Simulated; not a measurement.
# LiCl, PBE: a self-consistent calculation at fixed positions

Program: an electronic-structure code (development build), plane waves with its own PAW datasets. The cell is strained, with displaced atoms. It was generated, and needn't be a real material.

## Input

Lengths are in Å, energies in eV and positions fractional. Keys for the starting density, mixing and convergence are left out.

```yaml
crystal:
  lattice:
    - [-0.044181, 2.567909, 2.619905]
    - [2.481277, 0.006435, 2.569288]
    - [2.4843, 2.520315, 0.003412]
  atoms:
    - { symbol: Li, position: [0.017008, 0.963601, 0.993851] }
    - { symbol: Cl, position: [0.503883, 0.486335, 0.511456] }
kpoints:
  mp_grid: { grid: [6, 6, 6], shift: [0.0, 0.5, 0.5] }
magnetization:
  spin_polarized: false
scf:
  occupations: { method: fermi_dirac }
  lower_state_search: "off"
hamiltonian:
  pseudopotentials: { kind: paw }
  xc: pbe
basis:
  ecutwfc: 420
```

## Result

- Free energy: -1287.8185 eV per cell, -643.9092 eV per atom (its zero depends on the PAW datasets)
- Energy extrapolated to zero smearing: -1287.8185 eV per cell
- Valence electrons: 10
- k-points at the start of the run: 108
- Spin: not polarised

Electrons near each atom are the smooth valence density's integral over a sphere (radii in Å: Li 1.40, Cl 1.28). The spheres may overlap, only waves up to 11 Å⁻¹ are summed, and the values aren't ionic charges.

| Atom | Electrons |
|---|---|
| Li 1 | 2.71 |
| Cl 2 | 6.28 |

Long-wave Fourier components of the smooth valence density, as its integral over the cell times exp(-iG·r), in electrons:

| h k l | d, Å | Re | Im |
|---|---|---|---|
| 1 0 0 | 2.994 | -1.73 | -0.12 |
| 1 1 1 | 2.925 | -1.64 | 0.34 |
| 0 0 1 | 2.921 | -1.60 | 0.33 |
| 0 1 0 | 2.917 | -1.64 | 0.13 |
| 1 1 0 | 2.592 | 4.46 | 0.38 |
| 1 0 1 | 2.540 | 4.32 | -0.37 |
| 0 1 1 | 2.504 | 4.18 | 0.48 |
| 2 1 1 | 1.833 | 2.39 | 0.04 |
| 1 0 -1 | 1.818 | 2.32 | -0.16 |
| 1 -1 0 | 1.798 | 2.19 | -0.56 |
| 0 1 -1 | 1.796 | 2.25 | 0.40 |
| 1 2 1 | 1.785 | 2.14 | 0.59 |
| 1 1 2 | 1.769 | 2.16 | 0.21 |
| 2 1 0 | 1.575 | 0.92 | 0.00 |

This state isn't known to be the ground state.
